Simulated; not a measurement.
# Mg2Sb2Sr, RPBE: a self-consistent calculation at fixed positions

Program: an electronic-structure code (development build), plane waves with its own PAW datasets. The cell is a slab in vacuum. It was generated, and needn't be a real material.

## Input

Lengths are in Å, energies in eV and positions fractional. Keys for the starting density, mixing and convergence are left out.

```yaml
crystal:
  lattice:
    - [7.846835, 0.0, 0.0]
    - [0.129905, 4.533943, 0.0]
    - [0.0, 0.0, 19.67651701]
  atoms:
    - { symbol: Mg, position: [0.6137, 0.88772, 0.56488386] }
    - { symbol: Mg, position: [0.35999, 0.422675, 0.49905039] }
    - { symbol: Sb, position: [0.234008, 0.903814, 0.56801298] }
    - { symbol: Sb, position: [0.729595, 0.399103, 0.49594829] }
    - { symbol: Sr, position: [0.992301, 0.921151, 0.43198702] }
kpoints:
  mp_grid: { grid: [3, 4, 1], shift: [0.5, 0.5, 0.0] }
magnetization:
  spin_polarized: false
scf:
  occupations: { method: fermi_dirac }
  lower_state_search: "off"
hamiltonian:
  pseudopotentials: { kind: paw }
  xc: rpbe
efield:
  axis: 3
  dipole_correction: true
  amplitude: 0.132
basis:
  ecutwfc: 420
```

## Result

- Free energy: -20391.2701 eV per cell, -4078.2540 eV per atom (its zero depends on the PAW datasets)
- Energy extrapolated to zero smearing: -20391.2447 eV per cell
- Valence electrons: 60
- k-points at the start of the run: 6
- Spin: not polarised

Electrons near each atom are the smooth valence density's integral over a sphere (radii in Å: Mg 1.40, Sb 1.40, Sr 1.40). The spheres may overlap, only waves up to 11 Å⁻¹ are summed, and the values aren't ionic charges.

| Atom | Electrons |
|---|---|
| Mg 1 | 8.81 |
| Mg 2 | 8.88 |
| Sb 3 | 13.10 |
| Sb 4 | 13.20 |
| Sr 5 | 8.00 |

Long-wave Fourier components of the smooth valence density, as its integral over the cell times exp(-iG·r), in electrons:

| h k l | d, Å | Re | Im |
|---|---|---|---|
| 0 0 1 | 19.677 | -56.1 | 5.63 |
| 0 0 2 | 9.838 | 45.7 | -10.0 |
| 1 0 0 | 7.844 | -4.82 | -0.72 |
| 1 0 1 | 7.286 | 9.00 | -5.34 |
| 1 0 -1 | 7.286 | 1.27 | 5.35 |
| 0 0 3 | 6.559 | -31.8 | 12.2 |
| 1 0 2 | 6.133 | -12.5 | 11.2 |
| 1 0 -2 | 6.133 | 0.75 | -7.55 |
| 1 0 3 | 5.032 | 14.4 | -15.4 |
| 1 0 -3 | 5.032 | -1.01 | 7.22 |
| 0 0 4 | 4.919 | 17.7 | -11.9 |
| 0 1 0 | 4.534 | 4.83 | 4.23 |
| 0 1 1 | 4.418 | -6.63 | 1.34 |
| 0 1 -1 | 4.418 | 0.75 | -7.19 |

This state isn't known to be the ground state.
